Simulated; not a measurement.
# Na2Br2, BLYP: a self-consistent calculation at fixed positions

Program: an electronic-structure code (development build), plane waves with its own PAW datasets. The cell is a known structure type with other elements put in, then strained and with its atoms displaced. It was generated, and needn't be a real material.

## Input

Lengths are in Å, energies in eV and positions fractional. Keys for the starting density, mixing and convergence are left out.

```yaml
crystal:
  lattice:
    - [4.33196, 0.018749, 0.004584]
    - [-2.149743, 3.722122, -0.030794]
    - [0.006341, -0.045524, 6.042732]
  atoms:
    - { symbol: Na, position: [0.007445, 0.058092, 0.022745] }
    - { symbol: Na, position: [0.973545, 0.030912, 0.540211] }
    - { symbol: Br, position: [0.375356, 0.732099, 0.22652] }
    - { symbol: Br, position: [0.64895, 0.368132, 0.710583] }
kpoints:
  mp_grid: { grid: [5, 5, 3], shift: [0.5, 0.5, 0.5] }
magnetization:
  spin_polarized: false
scf:
  occupations: { method: fermi_dirac }
  lower_state_search: "off"
hamiltonian:
  pseudopotentials: { kind: paw }
  xc: blyp
basis:
  ecutwfc: 420
```

## Result

- Free energy: -8574.2014 eV per cell, -2143.5504 eV per atom (its zero depends on the PAW datasets)
- Energy extrapolated to zero smearing: -8574.2014 eV per cell
- Valence electrons: 32
- k-points at the start of the run: 38
- Spin: not polarised

Electrons near each atom are the smooth valence density's integral over a sphere (radii in Å: Na 1.40, Br 1.40). The spheres may overlap, only waves up to 11 Å⁻¹ are summed, and the values aren't ionic charges.

| Atom | Electrons |
|---|---|
| Na 1 | 8.31 |
| Na 2 | 8.36 |
| Br 3 | 6.16 |
| Br 4 | 6.17 |

Long-wave Fourier components of the smooth valence density, as the integral over the cell of the density times exp(-iG·r), in electrons:

| h k l | d, Å | Re | Im |
|---|---|---|---|
| 0 0 1 | 6.042 | -0.39 | 0.74 |
| 1 0 0 | 3.761 | 8.90 | 1.28 |
| 1 -1 0 | 3.732 | 10.2 | 3.97 |
| 0 1 0 | 3.731 | 10.5 | -2.89 |
| 1 0 -1 | 3.201 | 5.51 | -3.54 |
| 0 1 -1 | 3.196 | -5.20 | 0.95 |
| 1 -1 1 | 3.189 | 5.39 | 3.00 |
| 1 0 1 | 3.184 | -4.76 | -1.27 |
| 1 -1 -1 | 3.162 | -5.15 | -1.10 |
| 0 1 1 | 3.153 | 5.69 | -1.05 |
| 0 0 2 | 3.021 | 6.85 | -7.42 |
| 0 1 -2 | 2.365 | 12.8 | 0.34 |
| 1 0 -2 | 2.362 | 12.0 | 4.30 |
| 1 -1 2 | 2.359 | 12.6 | -0.08 |

This state isn't known to be the ground state.
